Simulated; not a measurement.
# C4N8Hg4, r2SCAN: a self-consistent calculation at fixed positions

Program: an electronic-structure code (development build), plane waves with its own PAW datasets. The cell is a slab in vacuum. It was generated, and needn't be a real material.

## Input

Lengths are in Å, energies in eV and positions fractional. Keys for the starting density, mixing and convergence are left out.

```yaml
crystal:
  lattice:
    - [5.714032, 0.0, 0.0]
    - [-0.109691, -7.029763, 0.0]
    - [0.0, 0.0, 15.008681]
  atoms:
    - { symbol: C, position: [0.06788, 0.114283, 0.310061] }
    - { symbol: C, position: [0.189846, 0.606703, 0.3241] }
    - { symbol: C, position: [0.432829, 0.875407, 0.112654] }
    - { symbol: C, position: [0.324565, 0.3769, 0.097993] }
    - { symbol: "N", position: [0.826091, 0.11827, 0.304525] }
    - { symbol: "N", position: [0.428127, 0.620998, 0.330097] }
    - { symbol: "N", position: [0.68143, 0.863244, 0.121371] }
    - { symbol: "N", position: [0.07739, 0.375584, 0.088195] }
    - { symbol: "N", position: [0.263082, 0.115622, 0.337311] }
    - { symbol: "N", position: [0.997092, 0.612441, 0.294134] }
    - { symbol: "N", position: [0.245734, 0.878814, 0.085704] }
    - { symbol: "N", position: [0.50518, 0.369656, 0.126639] }
    - { symbol: Hg, position: [0.862172, 0.127719, 0.110358] }
    - { symbol: Hg, position: [0.883783, 0.62887, 0.102595] }
    - { symbol: Hg, position: [0.634588, 0.854711, 0.311841] }
    - { symbol: Hg, position: [0.619103, 0.356872, 0.320377] }
kpoints:
  mp_grid: { grid: [3, 3, 1], shift: [0.0, 0.5, 0.0] }
magnetization:
  spin_polarized: false
scf:
  occupations: { method: fermi_dirac }
  lower_state_search: "off"
hamiltonian:
  pseudopotentials: { kind: paw }
  xc: r2scan
basis:
  ecutwfc: 500
```

## Result

- Free energy: -59386.1607 eV per cell, -3711.6350 eV per atom (its zero depends on the PAW datasets)
- Energy extrapolated to zero smearing: -59386.1607 eV per cell
- Valence electrons: 136
- k-points at the start of the run: 5
- Spin: not polarised

Electrons near each atom are the smooth valence density's integral over a sphere (radii in Å: C 1.06, N 1.02, Hg 1.40). The spheres may overlap, only waves up to 11 Å⁻¹ are summed, and the values aren't ionic charges.

| Atom | Electrons |
|---|---|
| C 1 | 4.90 |
| C 2 | 4.92 |
| C 3 | 4.98 |
| C 4 | 5.08 |
| N 5 | 5.12 |
| N 6 | 5.15 |
| N 7 | 5.07 |
| N 8 | 5.03 |
| N 9 | 5.26 |
| N 10 | 5.27 |
| N 11 | 5.37 |
| N 12 | 5.45 |
| Hg 13 | 18.56 |
| Hg 14 | 18.61 |
| Hg 15 | 18.62 |
| Hg 16 | 18.55 |

Long-wave Fourier components of the smooth valence density, as the integral over the cell of the density times exp(-iG·r), in electrons:

| h k l | d, Å | Re | Im |
|---|---|---|---|
| 0 0 1 | 15.009 | 25.3 | -102 |
| 0 0 2 | 7.504 | -27.1 | -14.3 |
| 0 1 0 | 7.030 | -0.31 | 0.17 |
| 0 1 1 | 6.366 | 0.12 | 0.86 |
| 0 1 -1 | 6.366 | 0.04 | 1.63 |
| 1 0 0 | 5.713 | -0.41 | 35.6 |
| 1 0 1 | 5.340 | 50.7 | 12.9 |
| 1 0 -1 | 5.340 | -6.22 | 1.12 |
| 0 1 2 | 5.130 | -0.47 | -1.14 |
| 0 1 -2 | 5.130 | -2.56 | 0.81 |
| 0 0 3 | 5.003 | 29.8 | -33.1 |
| 1 0 2 | 4.546 | 21.7 | -40.5 |
| 1 0 -2 | 4.546 | 9.27 | 17.2 |
| 1 -1 0 | 4.468 | 0.19 | 7.31 |

This state isn't known to be the ground state.
